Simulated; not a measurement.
# Tl3Er3Pd3, a composed functional: a self-consistent calculation at fixed positions

Program: an electronic-structure code (development build), plane waves with its own PAW datasets. The cell is strained, with displaced atoms. It was generated, and needn't be a real material.

## Input

Lengths are in Å, energies in eV and positions fractional. Keys for the starting density, mixing and convergence are left out.

```yaml
crystal:
  lattice:
    - [7.757111, -0.095971, -0.004143]
    - [-3.961669, 6.815516, 0.011116]
    - [-0.001986, 0.005007, 3.748364]
  atoms:
    - { symbol: Tl, position: [0.240995, 0.001682, 0.999009] }
    - { symbol: Tl, position: [0.755297, 0.749187, 0.001069] }
    - { symbol: Tl, position: [0.99749, 0.244354, 0.029408] }
    - { symbol: Er, position: [0.586741, 0.997075, 0.49487] }
    - { symbol: Er, position: [0.411635, 0.409769, 0.520232] }
    - { symbol: Er, position: [0.997142, 0.583569, 0.530419] }
    - { symbol: Pd, position: [0.335711, 0.680114, 0.995405] }
    - { symbol: Pd, position: [0.667178, 0.325851, 0.002469] }
    - { symbol: Pd, position: [0.011851, 0.005011, 0.515175] }
kpoints:
  mp_grid: { grid: [3, 3, 5], shift: [0.5, 0.0, 0.0] }
magnetization:
  spin_polarized: false
scf:
  occupations: { method: fermi_dirac }
  lower_state_search: "off"
hamiltonian:
  pseudopotentials: { kind: paw }
  xc: { exchange: { b88: 0.1, slater: 0.9 }, correlation: pbe }
basis:
  ecutwfc: 420
```

## Result

- Free energy: -89176.6654 eV per cell, -9908.5184 eV per atom (its zero depends on the PAW datasets)
- Energy extrapolated to zero smearing: -89175.7936 eV per cell
- Valence electrons: 159
- k-points at the start of the run: 23
- Spin: not polarised

Electrons near each atom are the smooth valence density's integral over a sphere (radii in Å: Tl 1.40, Er 1.40, Pd 1.40). The spheres may overlap, only waves up to 11 Å⁻¹ are summed, and the values aren't ionic charges.

| Atom | Electrons |
|---|---|
| Tl 1 | 11.49 |
| Tl 2 | 11.42 |
| Tl 3 | 11.43 |
| Er 4 | 19.98 |
| Er 5 | 19.95 |
| Er 6 | 19.98 |
| Pd 7 | 17.24 |
| Pd 8 | 17.26 |
| Pd 9 | 17.53 |

Long-wave Fourier components of the smooth valence density, as its integral over the cell times exp(-iG·r), in electrons:

| h k l | d, Å | Re | Im |
|---|---|---|---|
| 1 -1 0 | 6.801 | -3.40 | -1.18 |
| 0 1 0 | 6.766 | -0.58 | -0.70 |
| 1 0 0 | 6.658 | -1.96 | -0.69 |
| 1 -2 0 | 3.942 | 12.8 | 16.8 |
| 2 -1 0 | 3.878 | 12.1 | -17.8 |
| 1 1 0 | 3.858 | 11.4 | 12.2 |
| 0 0 1 | 3.748 | -10.1 | 4.60 |
| 2 -2 0 | 3.401 | 24.6 | -3.29 |
| 0 2 0 | 3.383 | 19.4 | 0.15 |
| 2 0 0 | 3.329 | 22.0 | -1.07 |
| 1 -1 -1 | 3.286 | -10.1 | -1.11 |
| 0 1 1 | 3.283 | -7.31 | -2.55 |
| 1 -1 1 | 3.280 | -4.47 | 0.66 |
| 0 1 -1 | 3.275 | -2.90 | 4.53 |

This state isn't known to be the ground state.
